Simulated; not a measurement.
# Lu2Zn4, HSE06: a self-consistent calculation at fixed positions

Program: an electronic-structure code (development build), plane waves with its own PAW datasets. The cell is a known structure type with other elements put in, at an estimated volume. It was generated, and needn't be a real material.

## Input

Lengths are in Å, energies in eV and positions fractional. Keys for the starting density, mixing and convergence are left out.

```yaml
crystal:
  lattice:
    - [-2.30168, 3.686816, 3.809626]
    - [4.603361, 0.0, 0.0]
    - [2.30168, 3.686816, -3.809626]
  atoms:
    - { symbol: Lu, position: [0.8003, 0.5503, 0.6997] }
    - { symbol: Lu, position: [0.1997, 0.4497, 0.3003] }
    - { symbol: Zn, position: [0.2228, 0.1641, 0.8946] }
    - { symbol: Zn, position: [0.6054, 0.1641, 0.2772] }
    - { symbol: Zn, position: [0.7772, 0.8359, 0.1054] }
    - { symbol: Zn, position: [0.3946, 0.8359, 0.7228] }
kpoints:
  mp_grid: { grid: [2, 3, 2], shift: [0, 0, 0] }
magnetization:
  spin_polarized: false
scf:
  occupations: { method: gaussian, width: 0.0179 }
hamiltonian:
  pseudopotentials: { kind: paw }
  xc: hse06
basis:
  ecutwfc: 420
```

## Result

The hybrid ran on the mesh above. Its free energy and density were then corrected to a 4×5×4 mesh, by adding the change that a PBE run showed between the two meshes.

- Free energy: -42741.9806 eV per cell, -7123.6634 eV per atom (its zero depends on the PAW datasets)
- Valence electrons: 98
- k-points at the start of the run: 6
- Spin: not polarised

Electrons near each atom are the smooth valence density's integral over a sphere (radii in Å: Lu 1.40, Zn 1.40). The spheres may overlap, only waves up to 11 Å⁻¹ are summed, and the values aren't ionic charges.

| Atom | Electrons |
|---|---|
| Lu 1 | 22.66 |
| Lu 2 | 22.66 |
| Zn 3 | 11.25 |
| Zn 4 | 11.25 |
| Zn 5 | 11.25 |
| Zn 6 | 11.25 |

Long-wave Fourier components of the smooth valence density, as its integral over the cell times exp(-iG·r), in electrons:

| h k l | d, Å | Re | Im |
|---|---|---|---|
| 0 0 1 | 5.299 | -0.34 | 0.00 |
| 1 0 0 | 5.299 | 0.34 | 0.00 |
| 0 1 0 | 3.940 | -17.3 | 0.00 |
| 1 -1 -1 | 3.940 | -17.3 | 0.00 |
| 1 0 -1 | 3.810 | 13.2 | 0.00 |
| 1 0 1 | 3.687 | -10.1 | 0.00 |
| 1 1 0 | 2.727 | -29.2 | 0.00 |
| 1 -1 -2 | 2.727 | 29.2 | 0.00 |
| 2 -1 -1 | 2.727 | -29.2 | 0.00 |
| 0 1 -1 | 2.727 | 29.2 | 0.00 |
| 1 1 1 | 2.692 | 42.4 | 0.00 |
| 0 1 2 | 2.692 | 42.4 | 0.00 |
| 1 -1 1 | 2.692 | 42.4 | 0.00 |
| 2 -1 0 | 2.692 | 42.4 | 0.00 |

This state isn't known to be the ground state.
